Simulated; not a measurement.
# Cu2W2O8, PBEsol: a self-consistent calculation at fixed positions

Program: an electronic-structure code (development build), plane waves with its own PAW datasets. The cell is strained, with displaced atoms. It was generated, and needn't be a real material.

## Input

Lengths are in Å, energies in eV and positions fractional. Keys for the starting density, mixing and convergence are left out.

```yaml
crystal:
  lattice:
    - [4.767799, 0.018242, -0.003113]
    - [0.572491, 5.908276, -0.058753]
    - [-0.133138, -0.155713, 4.91051]
  atoms:
    - { symbol: Cu, position: [0.528889, 0.675904, 0.189919] }
    - { symbol: Cu, position: [0.48188, 0.339946, 0.746589] }
    - { symbol: W, position: [0.026414, 0.161986, 0.20625] }
    - { symbol: W, position: [0.962887, 0.837742, 0.750214] }
    - { symbol: O, position: [0.237787, 0.367869, 0.431543] }
    - { symbol: O, position: [0.737064, 0.654555, 0.610814] }
    - { symbol: O, position: [0.245661, 0.877221, 0.406096] }
    - { symbol: O, position: [0.81281, 0.091592, 0.573678] }
    - { symbol: O, position: [0.751916, 0.366413, 0.081973] }
    - { symbol: O, position: [0.233227, 0.548421, 0.889954] }
    - { symbol: O, position: [0.786822, 0.916455, 0.054242] }
    - { symbol: O, position: [0.226134, 0.079165, 0.919102] }
kpoints:
  mp_grid: { grid: [4, 3, 4], shift: [0.0, 0.5, 0.5] }
magnetization:
  spin_polarized: false
scf:
  occupations: { method: fermi_dirac, width: 0.0514 }
  lower_state_search: "off"
hamiltonian:
  pseudopotentials: { kind: paw }
  xc: pbesol
basis:
  ecutwfc: 420
```

## Result

- Free energy: -38173.0985 eV per cell, -3181.0915 eV per atom (its zero depends on the PAW datasets)
- Energy extrapolated to zero smearing: -38173.0678 eV per cell
- Valence electrons: 114
- k-points at the start of the run: 24
- Spin: not polarised

Electrons near each atom are the smooth valence density's integral over a sphere (radii in Å: Cu 1.40, W 1.40, O 0.95). The spheres may overlap, only waves up to 11 Å⁻¹ are summed, and the values aren't ionic charges.

| Atom | Electrons |
|---|---|
| Cu 1 | 18.43 |
| Cu 2 | 19.06 |
| W 3 | 13.49 |
| W 4 | 13.86 |
| O 5 | 5.59 |
| O 6 | 5.76 |
| O 7 | 5.60 |
| O 8 | 5.75 |
| O 9 | 5.74 |
| O 10 | 5.61 |
| O 11 | 5.88 |
| O 12 | 5.84 |

Long-wave Fourier components of the smooth valence density, as its integral over the cell times exp(-iG·r), in electrons:

| h k l | d, Å | Re | Im |
|---|---|---|---|
| 0 1 0 | 5.901 | -2.87 | -0.11 |
| 0 0 1 | 4.909 | 8.86 | 3.74 |
| 1 0 0 | 4.742 | -8.20 | 1.20 |
| 1 1 0 | 3.890 | 18.9 | 0.08 |
| 0 1 -1 | 3.853 | -11.1 | 4.25 |
| 0 1 1 | 3.699 | 8.53 | -1.53 |
| 1 -1 0 | 3.530 | 34.3 | 4.01 |
| 1 0 -1 | 3.452 | -3.24 | 2.46 |
| 1 0 1 | 3.371 | -2.10 | 1.85 |
| 1 1 -1 | 3.120 | 43.8 | -6.07 |
| 1 1 1 | 2.982 | -36.4 | -6.23 |
| 0 2 0 | 2.951 | -13.3 | 4.06 |
| 1 -1 1 | 2.876 | 31.7 | 8.73 |
| 1 -1 -1 | 2.856 | -26.2 | -0.75 |

This state isn't known to be the ground state.
